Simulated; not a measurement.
# Co8Cr4Ga4, PBE: a self-consistent calculation at fixed positions

Program: an electronic-structure code (development build), plane waves with its own PAW datasets. The cell is a slab in vacuum. It was generated, and needn't be a real material.

## Input

Lengths are in Å, energies in eV and positions fractional. Keys for the starting density, mixing and convergence are left out.

```yaml
crystal:
  lattice:
    - [4.180457, 0.0, 0.0]
    - [-2.160622, 3.654172, 0.0]
    - [0.0, 0.0, 20.858018]
  atoms:
    - { symbol: Co, position: [0.614204, 0.379583, 0.06067] }
    - { symbol: Co, position: [0.318043, 0.751597, 0.218651] }
    - { symbol: Co, position: [0.996049, 0.060644, 0.377019] }
    - { symbol: Co, position: [0.688289, 0.388624, 0.541198] }
    - { symbol: Co, position: [0.996725, 0.05983, 0.136579] }
    - { symbol: Co, position: [0.618767, 0.393426, 0.300343] }
    - { symbol: Co, position: [0.392702, 0.785407, 0.451344] }
    - { symbol: Co, position: [0.063743, 0.14057, 0.620595] }
    - { symbol: Cr, position: [0.002422, 0.072845, 0.015018] }
    - { symbol: Cr, position: [0.618233, 0.385021, 0.175501] }
    - { symbol: Cr, position: [0.357328, 0.759216, 0.333108] }
    - { symbol: Cr, position: [0.04768, 0.099445, 0.494433] }
    - { symbol: Ga, position: [0.337791, 0.69944, 0.093264] }
    - { symbol: Ga, position: [0.972713, 0.063504, 0.259624] }
    - { symbol: Ga, position: [0.640938, 0.388328, 0.413198] }
    - { symbol: Ga, position: [0.377366, 0.748857, 0.569527] }
kpoints:
  mp_grid: { grid: [5, 5, 1], shift: [0.0, 0.5, 0.0] }
magnetization:
  spin_polarized: false
scf:
  occupations: { method: fermi_dirac }
  lower_state_search: "off"
hamiltonian:
  pseudopotentials: { kind: paw }
  xc: pbe
basis:
  ecutwfc: 420
```

## Result

- Free energy: -69644.9997 eV per cell, -4352.8125 eV per atom (its zero depends on the PAW datasets)
- Energy extrapolated to zero smearing: -69644.3576 eV per cell
- Valence electrons: 244
- k-points at the start of the run: 13
- Spin: not polarised

Electrons near each atom are the smooth valence density's integral over a sphere (radii in Å: Co 1.39, Cr 1.40, Ga 1.40). The spheres may overlap, only waves up to 11 Å⁻¹ are summed, and the values aren't ionic charges.

| Atom | Electrons |
|---|---|
| Co 1 | 16.80 |
| Co 2 | 16.82 |
| Co 3 | 16.95 |
| Co 4 | 16.68 |
| Co 5 | 16.85 |
| Co 6 | 16.95 |
| Co 7 | 16.88 |
| Co 8 | 16.19 |
| Cr 9 | 13.03 |
| Cr 10 | 13.50 |
| Cr 11 | 13.59 |
| Cr 12 | 13.42 |
| Ga 13 | 12.33 |
| Ga 14 | 12.45 |
| Ga 15 | 12.46 |
| Ga 16 | 12.29 |

Long-wave Fourier components of the smooth valence density, as its integral over the cell times exp(-iG·r), in electrons:

| h k l | d, Å | Re | Im |
|---|---|---|---|
| 0 0 1 | 20.858 | -45.5 | -100 |
| 0 0 2 | 10.429 | 28.4 | -32.4 |
| 0 0 3 | 6.953 | -5.37 | -4.70 |
| 0 0 4 | 5.215 | -7.81 | -28.9 |
| 0 0 5 | 4.172 | 8.42 | -5.59 |
| 1 -1 0 | 3.659 | 20.1 | 4.54 |
| 0 1 0 | 3.654 | 15.0 | -18.5 |
| 1 -1 1 | 3.604 | 2.33 | -7.33 |
| 1 -1 -1 | 3.604 | 12.8 | -5.86 |
| 0 1 1 | 3.599 | -1.38 | -2.53 |
| 0 1 -1 | 3.599 | -9.40 | -0.96 |
| 1 0 0 | 3.599 | -4.94 | -5.04 |
| 1 0 1 | 3.546 | 5.90 | 19.3 |
| 1 0 -1 | 3.546 | 3.40 | -8.57 |

This state isn't known to be the ground state.
